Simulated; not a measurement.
# Ga4Ni4, RPBE with spin-orbit coupling: a self-consistent calculation at fixed positions

Program: an electronic-structure code (development build), plane waves with its own PAW datasets. The cell is a crystal's, with a point defect. It was generated, and needn't be a real material.

## Input

Lengths are in Å, energies in eV and positions fractional. Keys for the starting density, mixing and convergence are left out.

```yaml
crystal:
  lattice:
    - [5.92901, -0.036913, 0.030462]
    - [-0.036913, 5.884865, 0.026964]
    - [0.015231, 0.013482, 2.96259]
  atoms:
    - { symbol: Ga, position: [0.241947, 0.234217, 0.518111] }
    - { symbol: Ga, position: [0.274819, 0.754218, 0.464388] }
    - { symbol: Ga, position: [0.726852, 0.242272, 0.482489] }
    - { symbol: Ni, position: [0.749495, 0.782014, 0.545585] }
    - { symbol: Ga, position: [0.988144, 0.976067, 0.030616] }
    - { symbol: Ni, position: [0.011747, 0.508352, 0.958527] }
    - { symbol: Ni, position: [0.515101, 0.009422, 0.047244] }
    - { symbol: Ni, position: [0.492412, 0.486858, 0.005377] }
kpoints:
  mp_grid: { grid: [3, 3, 6], shift: [0.5, 0.0, 0.0] }
magnetization:
  noncollinear: true
  spin_orbit: true
scf:
  occupations: { method: methfessel_paxton, width: 0.0236 }
hamiltonian:
  pseudopotentials: { kind: paw_fr }
  xc: rpbe
basis:
  ecutwfc: 420
```

## Result

- Free energy: -38535.5207 eV per cell, -4816.9401 eV per atom (its zero depends on the PAW datasets)
- Energy extrapolated to zero smearing: -38535.5207 eV per cell
- Valence electrons: 124
- k-points at the start of the run: 28
- Spin: spinor wavefunctions, with every site's spin moment under 0.01 μB

Electrons near each atom are the smooth valence density's integral over a sphere (radii in Å: Ga 1.40, Ni 1.38). The spheres may overlap, only waves up to 11 Å⁻¹ are summed, and the values aren't ionic charges.

| Atom | Electrons |
|---|---|
| Ga 1 | 12.38 |
| Ga 2 | 12.33 |
| Ga 3 | 12.41 |
| Ni 4 | 17.79 |
| Ga 5 | 12.50 |
| Ni 6 | 17.63 |
| Ni 7 | 18.01 |
| Ni 8 | 17.76 |

Long-wave Fourier components of the smooth valence density, as its integral over the cell times exp(-iG·r), in electrons:

| h k l | d, Å | Re | Im |
|---|---|---|---|
| 1 0 0 | 5.928 | -7.97 | 5.50 |
| 0 1 0 | 5.884 | 0.22 | 5.03 |
| 1 -1 0 | 4.203 | -0.20 | 2.52 |
| 1 1 0 | 4.150 | -9.89 | 10.3 |
| 2 0 0 | 2.964 | 9.41 | -2.75 |
| 0 0 1 | 2.962 | 8.75 | -0.83 |
| 0 2 0 | 2.942 | 9.67 | 5.05 |
| 1 0 1 | 2.661 | -5.15 | 2.54 |
| 2 -1 0 | 2.661 | -2.53 | 3.36 |
| 0 1 1 | 2.656 | -10.4 | -10.9 |
| 1 -2 0 | 2.649 | 3.14 | -3.74 |
| 1 0 -1 | 2.639 | 0.64 | -10.1 |
| 0 1 -1 | 2.636 | -6.74 | 4.08 |
| 2 1 0 | 2.634 | -14.4 | -4.64 |

This state isn't known to be the ground state.
